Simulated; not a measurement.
# TbGa, HSE06: a self-consistent calculation at fixed positions

Program: an electronic-structure code (development build), plane waves with its own PAW datasets. The cell is a known structure type with other elements put in, at an estimated volume. It was generated, and needn't be a real material.

## Input

Lengths are in Å, energies in eV and positions fractional. Keys for the starting density, mixing and convergence are left out.

```yaml
crystal:
  lattice:
    - [0.0, 2.855101, 2.855101]
    - [2.855101, 0.0, 2.855101]
    - [2.855101, 2.855101, 0.0]
  atoms:
    - { symbol: Tb, position: [0.0, 0.0, 0.0] }
    - { symbol: Ga, position: [0.5, 0.5, 0.5] }
kpoints:
  mp_grid: { grid: [3, 3, 3], shift: [0, 0, 0] }
magnetization:
  spin_polarized: false
scf:
  occupations: { method: fermi_dirac }
hamiltonian:
  pseudopotentials: { kind: paw }
  xc: hse06
basis:
  ecutwfc: 420
```

## Result

The hybrid ran on the mesh above. Its free energy and density were then corrected to a 6×6×6 mesh, by adding the change that a PBE run showed between the two meshes.

- Free energy: -13722.0312 eV per cell, -6861.0156 eV per atom (its zero depends on the PAW datasets)
- Valence electrons: 32
- Spin: not polarised

Electrons near each atom are the smooth valence density's integral over a sphere (radii in Å: Tb 1.40, Ga 1.40). The spheres may overlap, only waves up to 11 Å⁻¹ are summed, and the values aren't ionic charges.

| Atom | Electrons |
|---|---|
| Tb 1 | 16.68 |
| Ga 2 | 12.12 |

Long-wave Fourier components of the smooth valence density, as its integral over the cell times exp(-iG·r), in electrons:

| h k l | d, Å | Re | Im |
|---|---|---|---|
| 0 0 1 | 3.297 | 2.72 | 0.00 |
| 0 1 0 | 3.297 | 2.74 | 0.00 |
| 1 0 0 | 3.297 | 2.74 | 0.00 |
| 1 1 1 | 3.297 | 2.74 | 0.00 |
| 0 1 1 | 2.855 | 19.8 | 0.00 |
| 1 0 1 | 2.855 | 19.8 | 0.00 |
| 1 1 0 | 2.855 | 19.8 | 0.00 |
| 0 1 -1 | 2.019 | 14.7 | 0.00 |
| 1 0 -1 | 2.019 | 14.7 | 0.00 |
| 1 1 2 | 2.019 | 14.7 | 0.00 |
| 1 -1 0 | 2.019 | 14.7 | 0.00 |
| 1 2 1 | 2.019 | 14.7 | 0.00 |
| 2 1 1 | 2.019 | 14.7 | 0.00 |
| 1 1 -1 | 1.722 | -0.05 | 0.00 |

A later search on this cell and these settings reached a lower state, so the state above isn't the ground state.
